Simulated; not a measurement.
# Lu2Si2Al, r2SCAN: a self-consistent calculation at fixed positions

Program: an electronic-structure code (development build), plane waves with its own PAW datasets. The cell is a crystal's, with a point defect. It was generated, and needn't be a real material.

## Input

Lengths are in Å, energies in eV and positions fractional. Keys for the starting density, mixing and convergence are left out.

```yaml
crystal:
  lattice:
    - [0.051584, 0.119992, 4.290626]
    - [4.361482, -2.899292, 2.114662]
    - [4.155362, 2.66959, -2.006157]
  atoms:
    - { symbol: Lu, position: [0.516426, 0.696738, 0.770678] }
    - { symbol: Lu, position: [0.496806, 0.305882, 0.309519] }
    - { symbol: Si, position: [0.770806, 0.739354, 0.286786] }
    - { symbol: Al, position: [0.239477, 0.272668, 0.727638] }
    - { symbol: Si, position: [0.005739, 0.017736, 0.999118] }
kpoints:
  mp_grid: { grid: [5, 4, 4], shift: [0.5, 0.0, 0.5] }
magnetization:
  spin_polarized: false
scf:
  occupations: { method: fermi_dirac }
  lower_state_search: "off"
hamiltonian:
  pseudopotentials: { kind: paw }
  xc: r2scan
basis:
  ecutwfc: 500
```

## Result

- Free energy: -31307.8426 eV per cell, -6261.5685 eV per atom (its zero depends on the PAW datasets)
- Energy extrapolated to zero smearing: -31307.8085 eV per cell
- Valence electrons: 61
- k-points at the start of the run: 40
- Spin: not polarised

Electrons near each atom are the smooth valence density's integral over a sphere (radii in Å: Lu 1.40, Si 1.40, Al 1.40). The spheres may overlap, only waves up to 11 Å⁻¹ are summed, and the values aren't ionic charges.

| Atom | Electrons |
|---|---|
| Lu 1 | 22.88 |
| Lu 2 | 22.86 |
| Si 3 | 3.39 |
| Al 4 | 2.30 |
| Si 5 | 3.18 |

Long-wave Fourier components of the smooth valence density, as its integral over the cell times exp(-iG·r), in electrons:

| h k l | d, Å | Re | Im |
|---|---|---|---|
| 0 1 0 | 4.846 | -12.2 | 0.69 |
| 0 0 1 | 4.605 | -3.32 | 0.54 |
| 0 1 1 | 4.253 | -29.3 | 8.75 |
| 1 1 0 | 3.869 | 9.57 | -0.61 |
| 1 0 -1 | 3.785 | 5.74 | 1.32 |
| 1 0 0 | 3.520 | -35.4 | 2.16 |
| 1 1 -1 | 3.326 | -33.3 | -8.10 |
| 0 1 -1 | 2.838 | 31.0 | 7.55 |
| 1 -1 -1 | 2.728 | 28.0 | 6.64 |
| 1 1 1 | 2.696 | 29.1 | -8.44 |
| 1 2 0 | 2.691 | 26.7 | -2.23 |
| 0 2 1 | 2.594 | 22.3 | -5.63 |
| 1 0 -2 | 2.555 | 27.0 | 12.7 |
| 0 1 2 | 2.482 | 14.8 | -8.57 |

This state isn't known to be the ground state.
